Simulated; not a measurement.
# Sn2Li2F4, r2SCAN: a self-consistent calculation at fixed positions

Program: an electronic-structure code (development build), plane waves with its own PAW datasets. The cell is a known structure type with other elements put in, at an estimated volume. It was generated, and needn't be a real material.

## Input

Lengths are in Å, energies in eV and positions fractional. Keys for the starting density, mixing and convergence are left out.

```yaml
crystal:
  lattice:
    - [0.0, 4.487382, 0.0]
    - [4.487382, 0.0, 0.0]
    - [2.243691, 2.243691, -4.790777]
  atoms:
    - { symbol: Sn, position: [0.0, 0.0, 0.0] }
    - { symbol: Sn, position: [0.75, 0.25, 0.5] }
    - { symbol: Li, position: [0.5, 0.5, 0.0] }
    - { symbol: Li, position: [0.25, 0.75, 0.5] }
    - { symbol: F, position: [0.25, 0.25, 0.5] }
    - { symbol: F, position: [0.0, 0.5, 0.0] }
    - { symbol: F, position: [0.5, 0.0, 0.0] }
    - { symbol: F, position: [0.75, 0.75, 0.5] }
kpoints:
  mp_grid: { grid: [5, 5, 4], shift: [0.0, 0.0, 0.5] }
magnetization:
  spin_polarized: false
scf:
  occupations: { method: fermi_dirac }
  lower_state_search: "off"
hamiltonian:
  pseudopotentials: { kind: paw }
  xc: r2scan
basis:
  ecutwfc: 500
```

## Result

- Free energy: -15725.9861 eV per cell, -1965.7483 eV per atom (its zero depends on the PAW datasets)
- Energy extrapolated to zero smearing: -15725.9616 eV per cell
- Valence electrons: 62
- k-points at the start of the run: 30
- Spin: not polarised

Electrons near each atom are the smooth valence density's integral over a sphere (radii in Å: Sn 1.40, Li 1.40, F 0.96). The spheres may overlap, only waves up to 11 Å⁻¹ are summed, and the values aren't ionic charges.

| Atom | Electrons |
|---|---|
| Sn 1 | 12.37 |
| Sn 2 | 12.37 |
| Li 3 | 2.67 |
| Li 4 | 2.67 |
| F 5 | 6.77 |
| F 6 | 6.77 |
| F 7 | 6.77 |
| F 8 | 6.77 |

Long-wave Fourier components of the smooth valence density, as its integral over the cell times exp(-iG·r), in electrons:

| h k l | d, Å | Re | Im |
|---|---|---|---|
| 0 1 0 | 4.064 | 8.00 | -8.00 |
| 0 1 1 | 4.064 | 7.99 | 7.99 |
| 1 0 0 | 4.064 | 8.00 | 8.00 |
| 1 0 1 | 4.064 | 7.99 | -7.99 |
| 1 1 0 | 2.645 | -2.37 | 0.00 |
| 1 1 2 | 2.645 | -2.38 | 0.00 |
| 1 -1 1 | 2.645 | -2.38 | 0.00 |
| 1 -1 -1 | 2.645 | -2.38 | 0.00 |
| 0 1 2 | 2.602 | 5.45 | -5.45 |
| 0 1 -1 | 2.602 | 5.46 | 5.46 |
| 1 0 2 | 2.602 | 5.45 | 5.45 |
| 1 0 -1 | 2.602 | 5.46 | -5.46 |
| 0 0 2 | 2.395 | 35.2 | 0.00 |
| 0 2 1 | 2.244 | 33.3 | 0.00 |

This state isn't known to be the ground state.
